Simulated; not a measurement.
# Be2Li2P2, RPBE: a self-consistent calculation at fixed positions

Program: an electronic-structure code (development build), plane waves with its own PAW datasets. The cell is strained, with displaced atoms. It was generated, and needn't be a real material.

## Input

Lengths are in Å, energies in eV and positions fractional. Keys for the starting density, mixing and convergence are left out.

```yaml
crystal:
  lattice:
    - [3.671174, -0.042774, 0.021325]
    - [-0.042774, 3.753297, -0.035281]
    - [0.035563, -0.058837, 6.032825]
  atoms:
    - { symbol: Be, position: [0.998756, 0.988269, 0.997604] }
    - { symbol: Be, position: [0.497886, 0.487158, 0.003695] }
    - { symbol: Li, position: [0.491482, 0.99394, 0.667168] }
    - { symbol: Li, position: [0.988816, 0.506302, 0.334974] }
    - { symbol: P, position: [0.50109, 0.999038, 0.224336] }
    - { symbol: P, position: [0.004582, 0.486225, 0.786198] }
kpoints:
  mp_grid: { grid: [5, 5, 3], shift: [0.0, 0.5, 0.5] }
magnetization:
  spin_polarized: false
scf:
  occupations: { method: methfessel_paxton, width: 0.0164 }
  lower_state_search: "off"
hamiltonian:
  pseudopotentials: { kind: paw }
  xc: rpbe
basis:
  ecutwfc: 420
```

## Result

- Free energy: -2119.5332 eV per cell, -353.2555 eV per atom (its zero depends on the PAW datasets)
- Energy extrapolated to zero smearing: -2119.5332 eV per cell
- Valence electrons: 20
- k-points at the start of the run: 38
- Spin: not polarised

Electrons near each atom are the smooth valence density's integral over a sphere (radii in Å: Be 1.31, Li 1.40, P 1.39). The spheres may overlap, only waves up to 11 Å⁻¹ are summed, and the values aren't ionic charges.

| Atom | Electrons |
|---|---|
| Be 1 | 2.07 |
| Be 2 | 2.07 |
| Li 3 | 2.69 |
| Li 4 | 2.69 |
| P 5 | 4.67 |
| P 6 | 4.70 |

Long-wave Fourier components of the smooth valence density, as the integral over the cell of the density times exp(-iG·r), in electrons:

| h k l | d, Å | Re | Im |
|---|---|---|---|
| 0 0 1 | 6.032 | 1.91 | -0.06 |
| 0 1 0 | 3.752 | 0.01 | -0.07 |
| 1 0 0 | 3.670 | 0.00 | -0.03 |
| 0 1 -1 | 3.213 | -0.32 | 0.75 |
| 0 1 1 | 3.159 | 0.08 | -0.86 |
| 1 0 1 | 3.151 | 0.40 | 0.76 |
| 1 0 -1 | 3.120 | -0.17 | -0.74 |
| 0 0 2 | 3.016 | -4.14 | 0.24 |
| 1 -1 0 | 2.654 | -5.35 | -0.10 |
| 1 1 0 | 2.594 | -5.16 | -0.21 |
| 1 -1 1 | 2.449 | 1.58 | 0.09 |
| 1 -1 -1 | 2.410 | 1.99 | 0.10 |
| 1 1 -1 | 2.388 | 1.60 | 0.13 |
| 1 1 1 | 2.379 | 1.86 | 0.13 |

This state isn't known to be the ground state.
